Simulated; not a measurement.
# ZrK2O6, r2SCAN: a self-consistent calculation at fixed positions

Program: an electronic-structure code (development build), plane waves with its own PAW datasets. The cell is a known structure type with other elements put in, then strained and with its atoms displaced. It was generated, and needn't be a real material.

## Input

Lengths are in Å, energies in eV and positions fractional. Keys for the starting density, mixing and convergence are left out.

```yaml
crystal:
  lattice:
    - [0.042874, 4.141332, 4.185756]
    - [4.259135, -0.017605, 4.246235]
    - [4.264415, 4.207091, -0.022885]
  atoms:
    - { symbol: Zr, position: [0.995148, 4.8e-05, 0.991204] }
    - { symbol: K, position: [0.234906, 0.251035, 0.283101] }
    - { symbol: K, position: [0.764216, 0.755152, 0.724739] }
    - { symbol: O, position: [0.790811, 0.233475, 0.215765] }
    - { symbol: O, position: [0.244353, 0.787511, 0.232549] }
    - { symbol: O, position: [0.21487, 0.79275, 0.719313] }
    - { symbol: O, position: [0.750024, 0.265874, 0.743101] }
    - { symbol: O, position: [0.238958, 0.23771, 0.757629] }
    - { symbol: O, position: [0.753429, 0.739695, 0.258735] }
kpoints:
  mp_grid: { grid: [4, 4, 4], shift: [0.0, 0.0, 0.5] }
magnetization:
  spin_polarized: false
scf:
  occupations: { method: gaussian, width: 0.0291 }
  lower_state_search: "off"
hamiltonian:
  pseudopotentials: { kind: paw }
  xc: r2scan
basis:
  ecutwfc: 500
```

## Result

- Free energy: -10681.5815 eV per cell, -1186.8424 eV per atom (its zero depends on the PAW datasets)
- Energy extrapolated to zero smearing: -10681.5766 eV per cell
- Valence electrons: 66
- k-points at the start of the run: 32
- Spin: not polarised

Electrons near each atom are the smooth valence density's integral over a sphere (radii in Å: Zr 1.40, K 1.40, O 0.95). The spheres may overlap, only waves up to 11 Å⁻¹ are summed, and the values aren't ionic charges.

| Atom | Electrons |
|---|---|
| Zr 1 | 10.72 |
| K 2 | 7.85 |
| K 3 | 7.84 |
| O 4 | 5.45 |
| O 5 | 5.38 |
| O 6 | 5.41 |
| O 7 | 5.38 |
| O 8 | 5.40 |
| O 9 | 5.37 |

Long-wave Fourier components of the smooth valence density, as its integral over the cell times exp(-iG·r), in electrons:

| h k l | d, Å | Re | Im |
|---|---|---|---|
| 0 0 1 | 4.905 | 6.48 | 0.60 |
| 0 1 0 | 4.897 | 11.6 | -0.31 |
| 1 1 1 | 4.869 | 9.55 | 0.68 |
| 1 0 0 | 4.804 | 13.0 | 0.23 |
| 0 1 1 | 4.240 | 5.85 | -1.00 |
| 1 1 0 | 4.227 | 5.38 | -3.15 |
| 1 0 1 | 4.182 | 5.10 | 1.57 |
| 1 2 1 | 3.007 | 7.04 | -3.41 |
| 0 1 -1 | 3.003 | 6.91 | -1.70 |
| 1 1 2 | 2.995 | 7.12 | -2.59 |
| 1 0 -1 | 2.980 | 7.22 | 0.82 |
| 1 -1 0 | 2.960 | 8.00 | -2.13 |
| 2 1 1 | 2.944 | 6.72 | 0.91 |
| 1 2 0 | 2.565 | 5.27 | -0.41 |

This state isn't known to be the ground state.
